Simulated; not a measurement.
# Ba4Ca2Mo2O12, PBEsol: a self-consistent calculation at fixed positions

Program: an electronic-structure code (development build), plane waves with its own PAW datasets. The cell is a slab in vacuum. It was generated, and needn't be a real material.

## Input

Lengths are in Å, energies in eV and positions fractional. Keys for the starting density, mixing and convergence are left out.

```yaml
crystal:
  lattice:
    - [8.41953, 0.0, 0.0]
    - [-0.020211, -5.927523, 0.0]
    - [0.0, 0.0, 22.84226368]
  atoms:
    - { symbol: Ba, position: [0.362471, 0.616528, 0.39800319] }
    - { symbol: Ba, position: [0.850135, 0.091607, 0.52651371] }
    - { symbol: Ba, position: [0.877479, 0.66028, 0.39510483] }
    - { symbol: Ba, position: [0.355183, 0.104641, 0.52841248] }
    - { symbol: Ca, position: [0.118114, 0.120168, 0.4027305] }
    - { symbol: Ca, position: [0.612875, 0.577043, 0.52474597] }
    - { symbol: Mo, position: [0.611063, 0.106994, 0.3940558] }
    - { symbol: Mo, position: [0.121218, 0.600042, 0.52610649] }
    - { symbol: O, position: [0.61114, 0.887665, 0.45799485] }
    - { symbol: O, position: [0.121084, 0.358213, 0.59001025] }
    - { symbol: O, position: [0.37837, 0.096226, 0.39457129] }
    - { symbol: O, position: [0.851768, 0.59905, 0.53381848] }
    - { symbol: O, position: [0.101536, 0.84023, 0.47391312] }
    - { symbol: O, position: [0.592672, 0.332683, 0.60594421] }
    - { symbol: O, position: [0.846428, 0.108285, 0.40114401] }
    - { symbol: O, position: [0.334845, 0.617931, 0.52402256] }
    - { symbol: O, position: [0.102424, 0.355572, 0.4743274] }
    - { symbol: O, position: [0.617221, 0.885346, 0.60486928] }
    - { symbol: O, position: [0.615649, 0.340297, 0.45877398] }
    - { symbol: O, position: [0.10867, 0.839868, 0.58856577] }
kpoints:
  mp_grid: { grid: [2, 3, 1], shift: [0.0, 0.5, 0.0] }
magnetization:
  spin_polarized: false
scf:
  occupations: { method: fermi_dirac }
hamiltonian:
  pseudopotentials: { kind: paw }
  xc: pbesol
basis:
  ecutwfc: 420
```

## Result

- Free energy: -43564.7786 eV per cell, -2178.2389 eV per atom (its zero depends on the PAW datasets)
- Energy extrapolated to zero smearing: -43564.3927 eV per cell
- Valence electrons: 160
- k-points at the start of the run: 4
- Spin: not polarised

Electrons near each atom are the smooth valence density's integral over a sphere (radii in Å: Ba 1.40, Ca 1.40, Mo 1.40, O 0.95). The spheres may overlap, only waves up to 11 Å⁻¹ are summed, and the values aren't ionic charges.

| Atom | Electrons |
|---|---|
| Ba 1 | 7.34 |
| Ba 2 | 7.33 |
| Ba 3 | 7.34 |
| Ba 4 | 7.33 |
| Ca 5 | 8.78 |
| Ca 6 | 8.99 |
| Mo 7 | 12.96 |
| Mo 8 | 13.64 |
| O 9 | 5.59 |
| O 10 | 5.42 |
| O 11 | 5.64 |
| O 12 | 5.55 |
| O 13 | 5.71 |
| O 14 | 5.25 |
| O 15 | 5.63 |
| O 16 | 5.72 |
| O 17 | 5.72 |
| O 18 | 5.22 |
| O 19 | 5.60 |
| O 20 | 5.44 |

Long-wave Fourier components of the smooth valence density, as its integral over the cell times exp(-iG·r), in electrons:

| h k l | d, Å | Re | Im |
|---|---|---|---|
| 0 0 1 | 22.842 | -141 | -14.7 |
| 0 0 2 | 11.421 | 93.7 | 20.2 |
| 1 0 0 | 8.419 | -0.73 | -0.46 |
| 1 0 1 | 7.900 | 1.55 | 4.52 |
| 1 0 -1 | 7.900 | -3.56 | -1.28 |
| 0 0 3 | 7.614 | -37.9 | -13.6 |
| 1 0 2 | 6.777 | 0.51 | -9.42 |
| 1 0 -2 | 6.777 | 9.62 | 0.78 |
| 0 1 0 | 5.928 | 3.08 | -0.96 |
| 0 1 1 | 5.737 | -6.40 | -11.9 |
| 0 1 -1 | 5.737 | 6.45 | 10.2 |
| 0 0 4 | 5.711 | -5.15 | -1.16 |
| 1 0 3 | 5.647 | -3.12 | 13.0 |
| 1 0 -3 | 5.647 | -14.5 | 0.59 |

This state isn't known to be the ground state.
